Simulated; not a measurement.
# La2Co2O3Se2, a composed functional: a self-consistent calculation at fixed positions

Program: an electronic-structure code (development build), plane waves with its own PAW datasets. The cell is a slab in vacuum. It was generated, and needn't be a real material.

## Input

Lengths are in Å, energies in eV and positions fractional. Keys for the starting density, mixing and convergence are left out.

```yaml
crystal:
  lattice:
    - [4.109464, 0.0, 0.0]
    - [2.213869, 9.53506, 0.0]
    - [0.0, 0.0, 20.2067711]
  atoms:
    - { symbol: La, position: [0.695167, 0.650416, 0.45922629] }
    - { symbol: La, position: [0.26799, 0.451507, 0.57934892] }
    - { symbol: Co, position: [0.455083, 0.059479, 0.52226579], spin: 3.0 }
    - { symbol: Co, position: [0.965538, 0.013395, 0.42065108], spin: -3.0 }
    - { symbol: O, position: [0.70671, 0.577637, 0.56949386] }
    - { symbol: O, position: [0.224957, 0.538428, 0.46455547] }
    - { symbol: O, position: [0.483876, 0.01831, 0.42716036] }
    - { symbol: Se, position: [0.050435, 0.888193, 0.53158265] }
    - { symbol: Se, position: [0.867069, 0.24336, 0.49862874] }
kpoints:
  mp_grid: { grid: [5, 2, 1], shift: [0.0, 0.5, 0.0] }
magnetization:
  spin_polarized: true
scf:
  occupations: { method: fermi_dirac }
hamiltonian:
  pseudopotentials: { kind: paw }
  xc: { exchange: r2scan, correlation: pbesol }
efield:
  axis: 3
  dipole_correction: true
  amplitude: -0.294
basis:
  ecutwfc: 500
```

## Result

- Free energy: -35505.1319 eV per cell, -3945.0147 eV per atom (its zero depends on the PAW datasets)
- Energy extrapolated to zero smearing: -35505.1285 eV per cell
- Valence electrons: 106
- k-points at the start of the run: 5
- Spin: collinear
- Total spin moment of the cell: about 0.0 μB

Electrons near each atom are the smooth valence density's integral over a sphere (radii in Å: La 1.40, Co 1.39, O 0.95, Se 1.40). The spheres may overlap, only waves up to 11 Å⁻¹ are summed, and the values aren't ionic charges. The spin moments are the program's own, from other spheres that don't overlap.

| Atom | Electrons | Spin moment, μB |
|---|---|---|
| La 1 | 8.21 | 0.01 |
| La 2 | 8.14 | 0.00 |
| Co 3 | 16.15 | 2.34 |
| Co 4 | 16.13 | -2.33 |
| O 5 | 5.68 | 0.00 |
| O 6 | 5.70 | 0.00 |
| O 7 | 5.65 | 0.01 |
| Se 8 | 15.11 | -0.03 |
| Se 9 | 15.03 | 0.01 |

Long-wave Fourier components of the smooth valence density, as its integral over the cell times exp(-iG·r), in electrons:

| h k l | d, Å | Re | Im |
|---|---|---|---|
| 0 0 1 | 20.207 | -99.4 | -1.70 |
| 0 0 2 | 10.103 | 81.4 | 2.66 |
| 0 1 0 | 9.535 | 24.1 | -4.35 |
| 0 1 1 | 8.623 | -23.1 | -5.10 |
| 0 1 -1 | 8.623 | -22.9 | 14.1 |
| 0 1 2 | 6.934 | 20.0 | 10.2 |
| 0 1 -2 | 6.934 | 19.5 | -20.2 |
| 0 0 3 | 6.736 | -57.0 | -2.19 |
| 0 1 3 | 5.501 | -15.5 | -8.54 |
| 0 1 -3 | 5.501 | -14.6 | 20.2 |
| 0 0 4 | 5.052 | 32.2 | -0.12 |
| 0 2 0 | 4.768 | 30.7 | -11.0 |
| 0 2 1 | 4.640 | -32.0 | 6.62 |
| 0 2 -1 | 4.640 | -22.1 | 14.3 |

This state isn't known to be the ground state.
